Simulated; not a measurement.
# S4GaInCdB, PBE: a self-consistent calculation at fixed positions

Program: an electronic-structure code (development build), plane waves with its own PAW datasets. The cell is a crystal's, with a point defect. It was generated, and needn't be a real material.

## Input

Lengths are in Å, energies in eV and positions fractional. Keys for the starting density, mixing and convergence are left out.

```yaml
crystal:
  lattice:
    - [3.916623, -0.014058, 0.005564]
    - [-1.970486, 3.470662, -0.004204]
    - [0.018085, -0.005337, 13.009245]
  atoms:
    - { symbol: S, position: [0.014173, 0.959579, 0.339457] }
    - { symbol: S, position: [0.276446, 0.629692, 0.094158] }
    - { symbol: Ga, position: [0.267456, 0.685167, 0.302844] }
    - { symbol: In, position: [0.330094, 0.619987, 0.793445] }
    - { symbol: Cd, position: [0.974865, 0.975674, 0.527397] }
    - { symbol: S, position: [0.67209, 0.337182, 0.933487] }
    - { symbol: S, position: [0.37115, 0.731369, 0.60659] }
    - { symbol: B, position: [0.550049, 0.270507, 0.121015] }
kpoints:
  mp_grid: { grid: [5, 5, 2], shift: [0.5, 0.0, 0.0] }
magnetization:
  spin_polarized: false
scf:
  occupations: { method: fermi_dirac }
  lower_state_search: "off"
hamiltonian:
  pseudopotentials: { kind: paw }
  xc: pbe
basis:
  ecutwfc: 420
```

## Result

- Free energy: -21395.7571 eV per cell, -2674.4696 eV per atom (its zero depends on the PAW datasets)
- Energy extrapolated to zero smearing: -21395.6984 eV per cell
- Valence electrons: 73
- k-points at the start of the run: 26
- Spin: not polarised

Electrons near each atom are the smooth valence density's integral over a sphere (radii in Å: S 1.32, Ga 1.40, In 1.40, Cd 1.40, B 1.15). The spheres may overlap, only waves up to 11 Å⁻¹ are summed, and the values aren't ionic charges.

| Atom | Electrons |
|---|---|
| S 1 | 5.77 |
| S 2 | 5.11 |
| Ga 3 | 12.45 |
| In 4 | 11.32 |
| Cd 5 | 18.92 |
| S 6 | 5.08 |
| S 7 | 5.50 |
| B 8 | 2.21 |

Long-wave Fourier components of the smooth valence density, as its integral over the cell times exp(-iG·r), in electrons:

| h k l | d, Å | Re | Im |
|---|---|---|---|
| 0 0 1 | 13.009 | -15.3 | -0.69 |
| 0 0 2 | 6.505 | 2.56 | 3.31 |
| 0 0 3 | 4.336 | -7.34 | 9.12 |
| 0 1 0 | 3.464 | 3.23 | 19.0 |
| 1 -1 0 | 3.420 | 1.29 | 12.6 |
| 1 0 0 | 3.399 | 6.77 | -17.0 |
| 0 1 -1 | 3.348 | -21.5 | -6.10 |
| 0 1 1 | 3.346 | -16.4 | -9.87 |
| 1 -1 1 | 3.310 | -19.1 | 2.99 |
| 1 -1 -1 | 3.305 | -10.8 | -7.36 |
| 1 0 1 | 3.290 | -20.8 | -2.41 |
| 1 0 -1 | 3.287 | -13.4 | 4.80 |
| 0 0 4 | 3.252 | 8.39 | -28.0 |
| 0 1 -2 | 3.058 | 20.5 | -3.42 |

This state isn't known to be the ground state.
